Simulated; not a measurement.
# Cs2Hg2F6, a composed functional: a self-consistent calculation at fixed positions

Program: an electronic-structure code (development build), plane waves with its own PAW datasets. The cell is a known structure type with other elements put in, at an estimated volume, with no exact symmetry. It was generated, and needn't be a real material.

## Input

Lengths are in Å, energies in eV and positions fractional. Keys for the starting density, mixing and convergence are left out.

```yaml
crystal:
  lattice:
    - [9.24695341, -0.00485163, 0.02365693]
    - [-0.00242581, 4.57785041, 0.00189664]
    - [0.01182796, 0.00189664, 4.55680536]
  atoms:
    - { symbol: Cs, position: [0.993809, 0.00026, 0.965464] }
    - { symbol: Cs, position: [0.49815, 0.014962, 0.973597] }
    - { symbol: Hg, position: [0.245446, 0.478607, 0.492135] }
    - { symbol: Hg, position: [0.744176, 0.51753, 0.492416] }
    - { symbol: F, position: [0.004571, 0.515137, 0.486965] }
    - { symbol: F, position: [0.508293, 0.507431, 0.499407] }
    - { symbol: F, position: [0.253433, 0.030543, 0.518216] }
    - { symbol: F, position: [0.749411, 0.99578, 0.504099] }
    - { symbol: F, position: [0.239496, 0.504416, 0.997076] }
    - { symbol: F, position: [0.752062, 0.512689, 0.98758] }
kpoints:
  mp_grid: { grid: [2, 4, 4], shift: [0.5, 0.0, 0.0] }
magnetization:
  spin_polarized: false
scf:
  occupations: { method: fermi_dirac }
  lower_state_search: "off"
hamiltonian:
  pseudopotentials: { kind: paw }
  xc: { exchange: b88, correlation: none }
basis:
  ecutwfc: 420
```

## Result

- Free energy: -43479.5419 eV per cell, -4347.9542 eV per atom (its zero depends on the PAW datasets)
- Energy extrapolated to zero smearing: -43479.5411 eV per cell
- Valence electrons: 100
- k-points at the start of the run: 16
- Spin: not polarised

Electrons near each atom are the smooth valence density's integral over a sphere (radii in Å: Cs 1.40, Hg 1.40, F 0.96). The spheres may overlap, only waves up to 11 Å⁻¹ are summed, and the values aren't ionic charges.

| Atom | Electrons |
|---|---|
| Cs 1 | 6.69 |
| Cs 2 | 6.68 |
| Hg 3 | 18.47 |
| Hg 4 | 18.43 |
| F 5 | 6.66 |
| F 6 | 6.67 |
| F 7 | 6.69 |
| F 8 | 6.67 |
| F 9 | 6.66 |
| F 10 | 6.67 |

Long-wave Fourier components of the smooth valence density, as the integral over the cell of the density times exp(-iG·r), in electrons:

| h k l | d, Å | Re | Im |
|---|---|---|---|
| 1 0 0 | 9.247 | 0.24 | 0.40 |
| 2 0 0 | 4.623 | -33.8 | -3.00 |
| 0 1 0 | 4.578 | -33.7 | -0.34 |
| 0 0 1 | 4.557 | -33.9 | 1.46 |
| 1 -1 0 | 4.104 | 4.85 | -0.60 |
| 1 1 0 | 4.101 | -5.84 | 0.74 |
| 1 0 1 | 4.096 | 0.86 | -0.32 |
| 1 0 -1 | 4.079 | 0.63 | 0.17 |
| 2 -1 0 | 3.255 | 21.7 | 2.66 |
| 2 0 1 | 3.254 | 21.6 | 2.92 |
| 2 1 0 | 3.251 | 21.9 | 4.89 |
| 2 0 -1 | 3.237 | 21.9 | 1.41 |
| 0 1 1 | 3.231 | 21.7 | 4.02 |
| 0 1 -1 | 3.228 | 21.4 | -2.58 |

This state isn't known to be the ground state.
